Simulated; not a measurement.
# LaPd3, PBE: a self-consistent calculation at fixed positions

Program: an electronic-structure code (development build), plane waves with its own PAW datasets. The cell is a slab in vacuum. It was generated, and needn't be a real material.

## Input

Lengths are in Å, energies in eV and positions fractional. Keys for the starting density, mixing and convergence are left out.

```yaml
crystal:
  lattice:
    - [4.311398, 0.0, 0.0]
    - [-0.027975, -4.324438, 0.0]
    - [0.0, 0.0, 19.17535226]
  atoms:
    - { symbol: La, position: [0.016706, 0.011733, 0.55672262] }
    - { symbol: Pd, position: [0.000622, 0.496114, 0.44327739] }
    - { symbol: Pd, position: [0.53526, 0.526803, 0.55273981] }
    - { symbol: Pd, position: [0.517085, 0.996657, 0.44424666] }
kpoints:
  mp_grid: { grid: [4, 4, 1], shift: [0.0, 0.5, 0.0] }
magnetization:
  spin_polarized: false
scf:
  occupations: { method: fermi_dirac }
  lower_state_search: "off"
hamiltonian:
  pseudopotentials: { kind: paw }
  xc: pbe
efield:
  axis: 3
  dipole_correction: true
  amplitude: 0.105
basis:
  ecutwfc: 420
```

## Result

- Free energy: -27168.6469 eV per cell, -6792.1617 eV per atom (its zero depends on the PAW datasets)
- Energy extrapolated to zero smearing: -27168.5998 eV per cell
- Valence electrons: 65
- k-points at the start of the run: 8
- Spin: not polarised

Electrons near each atom are the smooth valence density's integral over a sphere (radii in Å: La 1.40, Pd 1.40). The spheres may overlap, only waves up to 11 Å⁻¹ are summed, and the values aren't ionic charges.

| Atom | Electrons |
|---|---|
| La 1 | 8.22 |
| Pd 2 | 17.04 |
| Pd 3 | 17.19 |
| Pd 4 | 17.04 |

Long-wave Fourier components of the smooth valence density, as its integral over the cell times exp(-iG·r), in electrons:

| h k l | d, Å | Re | Im |
|---|---|---|---|
| 0 0 1 | 19.175 | -60.2 | -2.86 |
| 0 0 2 | 9.588 | 47.1 | 5.42 |
| 0 0 3 | 6.392 | -29.0 | -7.28 |
| 0 0 4 | 4.794 | 9.65 | 8.06 |
| 0 1 0 | 4.324 | -8.03 | 1.93 |
| 1 0 0 | 4.311 | -7.79 | 4.04 |
| 0 1 1 | 4.218 | 6.91 | -4.25 |
| 0 1 -1 | 4.218 | 8.23 | 0.62 |
| 1 0 1 | 4.206 | 7.09 | -6.35 |
| 1 0 -1 | 4.206 | 7.71 | -1.20 |
| 0 1 2 | 3.942 | -5.03 | 6.07 |
| 0 1 -2 | 3.942 | -7.46 | -3.12 |
| 1 0 2 | 3.932 | -5.70 | 7.86 |
| 1 0 -2 | 3.932 | -6.87 | -1.77 |

This state isn't known to be the ground state.
